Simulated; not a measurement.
# NbO3Ca, PBE +U: a self-consistent calculation at fixed positions

Program: an electronic-structure code (development build), plane waves with its own PAW datasets. The cell is a known structure type with other elements put in, at an estimated volume. It was generated, and needn't be a real material.

## Input

Lengths are in Å, energies in eV and positions fractional. Keys for the starting density, mixing and convergence are left out.

```yaml
crystal:
  lattice:
    - [4.08018358, 0.0, 0.0]
    - [0.0, 4.08018358, 0.0]
    - [0.0, 0.0, 4.08018358]
  symmetry: { detect: false, time_reversal: true }
  atoms:
    - { symbol: Nb, position: [0.0, 0.0, 0.0], spin: 1.0 }
    - { symbol: O, position: [0.5, 0.0, 0.0] }
    - { symbol: O, position: [0.0, 0.5, 0.0] }
    - { symbol: O, position: [0.0, 0.0, 0.5] }
    - { symbol: Ca, position: [0.5, 0.5, 0.5] }
kpoints:
  mp_grid: { grid: [5, 5, 5], shift: [0.0, 0.0, 0.0] }
magnetization:
  spin_polarized: true
scf:
  occupations: { method: gaussian, width: 0.0221 }
hamiltonian:
  pseudopotentials: { kind: paw }
  xc: pbe
  hubbard:
    projectors: all-electron-ortho-atomic
    sites: [{ species: Nb, l: d, u_eff: 3.45 }]
basis:
  ecutwfc: 420
```

## Result

- Free energy: -8073.7888 eV per cell, -1614.7578 eV per atom (its zero depends on the PAW datasets)
- Energy extrapolated to zero smearing: -8073.7887 eV per cell
- Valence electrons: 41
- k-points at the start of the run: 63
- Spin: collinear
- Total spin moment of the cell: about 1.0 μB

Electrons near each atom are the smooth valence density's integral over a sphere (radii in Å: Nb 1.40, O 0.95, Ca 1.40). The spheres may overlap, only waves up to 11 Å⁻¹ are summed, and the values aren't ionic charges. The spin moments are the program's own, from other spheres that don't overlap.

| Atom | Electrons | Spin moment, μB |
|---|---|---|
| Nb 1 | 11.83 | 0.53 |
| O 2 | 5.73 | -0.04 |
| O 3 | 5.73 | -0.04 |
| O 4 | 5.73 | -0.04 |
| Ca 5 | 8.25 | 0.03 |

Eigenvalues of the Hubbard occupation matrices (spin up; spin down):

- Nb 1 4d: 0.32 0.32 0.50 0.56 0.56; 0.19 0.19 0.19 0.30 0.30

Long-wave Fourier components of the smooth valence density, as the integral over the cell of the density times exp(-iG·r), in electrons:

| h k l | d, Å | Re | Im |
|---|---|---|---|
| 0 0 1 | 4.080 | 7.07 | 0.00 |
| 0 1 0 | 4.080 | 7.08 | 0.00 |
| 1 0 0 | 4.080 | 7.08 | 0.00 |
| 0 1 1 | 2.885 | 7.36 | 0.00 |
| 0 1 -1 | 2.885 | 7.36 | 0.00 |
| 1 0 1 | 2.885 | 7.36 | 0.00 |
| 1 0 -1 | 2.885 | 7.36 | 0.00 |
| 1 1 0 | 2.885 | 7.36 | 0.00 |
| 1 -1 0 | 2.885 | 7.36 | 0.00 |
| 1 1 1 | 2.356 | -10.6 | 0.00 |
| 1 1 -1 | 2.356 | -10.6 | 0.00 |
| 1 -1 1 | 2.356 | -10.6 | 0.00 |
| 1 -1 -1 | 2.356 | -10.6 | 0.00 |
| 0 0 2 | 2.040 | 16.9 | 0.00 |

This state isn't known to be the ground state.
